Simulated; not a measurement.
# PaNa3F8, a composed functional: a self-consistent calculation at fixed positions

Program: an electronic-structure code (development build), plane waves with its own PAW datasets. The cell is strained, with displaced atoms. It was generated, and needn't be a real material.

## Input

Lengths are in Å, energies in eV and positions fractional. Keys for the starting density, mixing and convergence are left out.

```yaml
crystal:
  lattice:
    - [-0.050411, 5.527859, 0.025112]
    - [5.384542, -0.050411, 0.023186]
    - [2.643954, 2.713692, -5.431258]
  atoms:
    - { symbol: Pa, position: [0.996832, 0.00899, 0.003545] }
    - { symbol: Na, position: [0.245584, 0.73963, 0.490987] }
    - { symbol: Na, position: [0.759969, 0.258921, 0.4875] }
    - { symbol: Na, position: [0.504199, 0.503069, 0.004154] }
    - { symbol: F, position: [0.340994, 0.364582, 0.775764] }
    - { symbol: F, position: [0.358174, 0.876219, 0.750793] }
    - { symbol: F, position: [0.878481, 0.895818, 0.759624] }
    - { symbol: F, position: [0.890696, 0.359938, 0.757169] }
    - { symbol: F, position: [0.637748, 0.135019, 0.234629] }
    - { symbol: F, position: [0.63565, 0.644168, 0.236101] }
    - { symbol: F, position: [0.109771, 0.655182, 0.227522] }
    - { symbol: F, position: [0.125398, 0.119353, 0.232707] }
kpoints:
  mp_grid: { grid: [4, 4, 4], shift: [0.0, 0.5, 0.5] }
magnetization:
  spin_polarized: false
scf:
  occupations: { method: fermi_dirac }
  lower_state_search: "off"
hamiltonian:
  pseudopotentials: { kind: paw }
  xc: { exchange: r2scan, correlation: pbesol }
basis:
  ecutwfc: 500
```

## Result

- Free energy: -24655.0722 eV per cell, -2054.5894 eV per atom (its zero depends on the PAW datasets)
- Energy extrapolated to zero smearing: -24655.0722 eV per cell
- Valence electrons: 96
- k-points at the start of the run: 32
- Spin: not polarised

Electrons near each atom are the smooth valence density's integral over a sphere (radii in Å: Pa 1.40, Na 1.40, F 0.96). The spheres may overlap, only waves up to 11 Å⁻¹ are summed, and the values aren't ionic charges.

| Atom | Electrons |
|---|---|
| Pa 1 | 9.59 |
| Na 2 | 8.33 |
| Na 3 | 8.30 |
| Na 4 | 8.33 |
| F 5 | 6.77 |
| F 6 | 6.74 |
| F 7 | 6.76 |
| F 8 | 6.77 |
| F 9 | 6.76 |
| F 10 | 6.77 |
| F 11 | 6.78 |
| F 12 | 6.78 |

Long-wave Fourier components of the smooth valence density, as its integral over the cell times exp(-iG·r), in electrons:

| h k l | d, Å | Re | Im |
|---|---|---|---|
| 0 0 1 | 5.455 | 5.60 | -1.35 |
| 1 0 0 | 4.949 | 4.33 | -0.45 |
| 1 0 1 | 4.912 | 3.28 | 0.85 |
| 0 1 0 | 4.845 | 2.19 | -0.46 |
| 0 1 1 | 4.811 | 3.03 | -0.68 |
| 1 -1 0 | 3.893 | -0.52 | 1.31 |
| 1 1 1 | 3.821 | -0.54 | -1.09 |
| 1 -1 -1 | 3.169 | 29.6 | -0.28 |
| 1 -1 1 | 3.168 | 23.0 | 0.38 |
| 1 1 0 | 3.148 | 25.7 | -0.94 |
| 1 1 2 | 3.111 | 23.3 | 0.70 |
| 1 0 -1 | 3.051 | -5.09 | -1.21 |
| 0 1 -1 | 3.026 | -3.66 | -0.72 |
| 1 0 2 | 3.025 | -4.02 | -0.01 |

This state isn't known to be the ground state.
